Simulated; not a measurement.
# Ga8Ge8Li8P, PBE: a self-consistent calculation at fixed positions

Program: an electronic-structure code (development build), plane waves with its own PAW datasets. The cell is a crystal's, with a point defect. It was generated, and needn't be a real material.

## Input

Lengths are in Å, energies in eV and positions fractional. Keys for the starting density, mixing and convergence are left out.

```yaml
crystal:
  lattice:
    - [6.529882, 3.722174, -0.065639]
    - [-4.24481, 7.256515, 0.021315]
    - [-0.061978, -0.01579, 6.907004]
  atoms:
    - { symbol: Ga, position: [0.147789, 0.25979, 0.066235] }
    - { symbol: Ga, position: [0.167449, 0.737781, 0.045771] }
    - { symbol: Ga, position: [0.670523, 0.021002, 0.043986] }
    - { symbol: Ga, position: [0.651471, 0.508446, 0.035002] }
    - { symbol: Ga, position: [0.347606, 0.037953, 0.571722] }
    - { symbol: Ga, position: [0.33573, 0.528619, 0.551917] }
    - { symbol: Ga, position: [0.843602, 0.25062, 0.576922] }
    - { symbol: Ga, position: [0.818768, 0.738009, 0.569277] }
    - { symbol: Ge, position: [0.178881, 0.229989, 0.420851] }
    - { symbol: Ge, position: [0.152787, 0.737082, 0.472804] }
    - { symbol: Ge, position: [0.652851, 0.997763, 0.444041] }
    - { symbol: Ge, position: [0.636145, 0.480535, 0.431422] }
    - { symbol: Ge, position: [0.306603, 0.016374, 0.914429] }
    - { symbol: Ge, position: [0.31444, 0.517201, 0.951581] }
    - { symbol: Ge, position: [0.841715, 0.244403, 0.930208] }
    - { symbol: Ge, position: [0.831823, 0.710648, 0.95158] }
    - { symbol: Li, position: [0.99864, 0.993567, 0.270479] }
    - { symbol: Li, position: [0.036151, 0.480846, 0.239946] }
    - { symbol: Li, position: [0.51514, 0.223724, 0.275835] }
    - { symbol: Li, position: [0.479063, 0.751124, 0.253365] }
    - { symbol: Li, position: [0.000783, 0.015502, 0.72914] }
    - { symbol: Li, position: [0.0126, 0.508868, 0.731588] }
    - { symbol: Li, position: [0.505833, 0.240155, 0.744083] }
    - { symbol: Li, position: [0.508314, 0.776371, 0.769118] }
    - { symbol: P, position: [0.131215, 0.245214, 0.75191] }
kpoints:
  mp_grid: { grid: [3, 2, 3], shift: [0.0, 0.5, 0.0] }
magnetization:
  spin_polarized: false
scf:
  occupations: { method: fermi_dirac }
  lower_state_search: "off"
hamiltonian:
  pseudopotentials: { kind: paw }
  xc: pbe
basis:
  ecutwfc: 420
```

## Result

- Free energy: -67016.9491 eV per cell, -2680.6780 eV per atom (its zero depends on the PAW datasets)
- Energy extrapolated to zero smearing: -67016.8407 eV per cell
- Valence electrons: 245
- k-points at the start of the run: 9
- Spin: not polarised

Electrons near each atom are the smooth valence density's integral over a sphere (radii in Å: Ga 1.40, Ge 1.40, Li 1.40, P 1.39). The spheres may overlap, only waves up to 11 Å⁻¹ are summed, and the values aren't ionic charges.

| Atom | Electrons |
|---|---|
| Ga 1 | 12.49 |
| Ga 2 | 12.12 |
| Ga 3 | 11.95 |
| Ga 4 | 12.12 |
| Ga 5 | 12.33 |
| Ga 6 | 12.13 |
| Ga 7 | 12.15 |
| Ga 8 | 12.01 |
| Ge 9 | 13.23 |
| Ge 10 | 12.95 |
| Ge 11 | 12.95 |
| Ge 12 | 12.92 |
| Ge 13 | 13.01 |
| Ge 14 | 13.07 |
| Ge 15 | 13.18 |
| Ge 16 | 13.03 |
| Li 17 | 2.58 |
| Li 18 | 2.75 |
| Li 19 | 2.80 |
| Li 20 | 2.58 |
| Li 21 | 3.10 |
| Li 22 | 2.93 |
| Li 23 | 2.78 |
| Li 24 | 2.62 |
| P 25 | 5.09 |

Long-wave Fourier components of the smooth valence density, as its integral over the cell times exp(-iG·r), in electrons:

| h k l | d, Å | Re | Im |
|---|---|---|---|
| 0 1 0 | 8.406 | -3.78 | -8.09 |
| 1 0 0 | 7.515 | 2.83 | -6.52 |
| 0 0 1 | 6.906 | 0.48 | 11.3 |
| 1 -1 0 | 5.634 | 0.88 | 3.22 |
| 1 1 0 | 5.572 | -3.13 | -2.64 |
| 0 1 1 | 5.349 | -4.56 | 4.07 |
| 0 1 -1 | 5.324 | -5.84 | -2.33 |
| 1 0 -1 | 5.130 | 6.01 | -3.05 |
| 1 0 1 | 5.041 | 7.41 | 5.57 |
| 1 -1 -1 | 4.401 | -4.85 | 7.70 |
| 1 1 -1 | 4.357 | -5.23 | -2.61 |
| 1 -1 1 | 4.331 | 1.37 | -0.92 |
| 1 1 1 | 4.316 | 7.43 | -5.68 |
| 0 2 0 | 4.203 | -3.70 | -27.3 |

This state isn't known to be the ground state.
